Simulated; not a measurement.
# Ga4Li4Se8, r2SCAN: a self-consistent calculation at fixed positions

Program: an electronic-structure code (development build), plane waves with its own PAW datasets. The cell is a known structure type with other elements put in, at an estimated volume. It was generated, and needn't be a real material.

## Input

Lengths are in Å, energies in eV and positions fractional. Keys for the starting density, mixing and convergence are left out.

```yaml
crystal:
  lattice:
    - [6.887412, 0.0, 0.0]
    - [0.0, 8.314531, 0.0]
    - [0.0, 0.0, 6.574622]
  atoms:
    - { symbol: Ga, position: [0.07347, 0.87402, 0.62281] }
    - { symbol: Ga, position: [0.92653, 0.12598, 0.12281] }
    - { symbol: Ga, position: [0.42653, 0.37402, 0.12281] }
    - { symbol: Ga, position: [0.57347, 0.62598, 0.62281] }
    - { symbol: Li, position: [0.417, 0.877, 0.116] }
    - { symbol: Li, position: [0.583, 0.123, 0.616] }
    - { symbol: Li, position: [0.083, 0.377, 0.616] }
    - { symbol: Li, position: [0.917, 0.623, 0.116] }
    - { symbol: Se, position: [0.0662, 0.8836, 0.9894] }
    - { symbol: Se, position: [0.9338, 0.1164, 0.4894] }
    - { symbol: Se, position: [0.4338, 0.3836, 0.4894] }
    - { symbol: Se, position: [0.5662, 0.6164, 0.9894] }
    - { symbol: Se, position: [0.9056, 0.6367, 0.508] }
    - { symbol: Se, position: [0.0944, 0.3633, 0.008] }
    - { symbol: Se, position: [0.5944, 0.1367, 0.008] }
    - { symbol: Se, position: [0.4056, 0.8633, 0.508] }
kpoints:
  mp_grid: { grid: [3, 2, 3], shift: [0.0, 0.5, 0.0] }
magnetization:
  spin_polarized: false
scf:
  occupations: { method: fermi_dirac }
  lower_state_search: "off"
hamiltonian:
  pseudopotentials: { kind: paw }
  xc: r2scan
basis:
  ecutwfc: 500
```

## Result

- Free energy: -59823.5293 eV per cell, -3738.9706 eV per atom (its zero depends on the PAW datasets)
- Energy extrapolated to zero smearing: -59823.5293 eV per cell
- Valence electrons: 192
- k-points at the start of the run: 4
- Spin: not polarised

Electrons near each atom are the smooth valence density's integral over a sphere (radii in Å: Ga 1.40, Li 1.40, Se 1.40). The spheres may overlap, only waves up to 11 Å⁻¹ are summed, and the values aren't ionic charges.

| Atom | Electrons |
|---|---|
| Ga 1 | 12.14 |
| Ga 2 | 12.14 |
| Ga 3 | 12.14 |
| Ga 4 | 12.14 |
| Li 5 | 2.75 |
| Li 6 | 2.75 |
| Li 7 | 2.75 |
| Li 8 | 2.75 |
| Se 9 | 15.16 |
| Se 10 | 15.16 |
| Se 11 | 15.16 |
| Se 12 | 15.16 |
| Se 13 | 15.15 |
| Se 14 | 15.15 |
| Se 15 | 15.15 |
| Se 16 | 15.15 |

Long-wave Fourier components of the smooth valence density, as its integral over the cell times exp(-iG·r), in electrons:

| h k l | d, Å | Re | Im |
|---|---|---|---|
| 1 1 0 | 5.304 | 30.0 | 0.00 |
| 1 -1 0 | 5.304 | 30.0 | 0.00 |
| 0 1 1 | 5.157 | -22.2 | -22.7 |
| 0 1 -1 | 5.157 | 22.2 | -22.7 |
| 0 2 0 | 4.157 | -2.31 | 0.00 |
| 1 1 1 | 4.128 | 9.04 | 10.3 |
| 1 1 -1 | 4.128 | -9.04 | 10.3 |
| 1 -1 1 | 4.128 | 9.04 | 10.3 |
| 1 -1 -1 | 4.128 | -9.04 | 10.3 |
| 1 2 0 | 3.559 | 67.6 | 0.00 |
| 1 -2 0 | 3.559 | -67.6 | 0.00 |
| 2 0 0 | 3.444 | 76.9 | 0.00 |
| 0 0 2 | 3.287 | 93.8 | -43.9 |
| 2 1 0 | 3.182 | 6.70 | 0.00 |

This state isn't known to be the ground state.
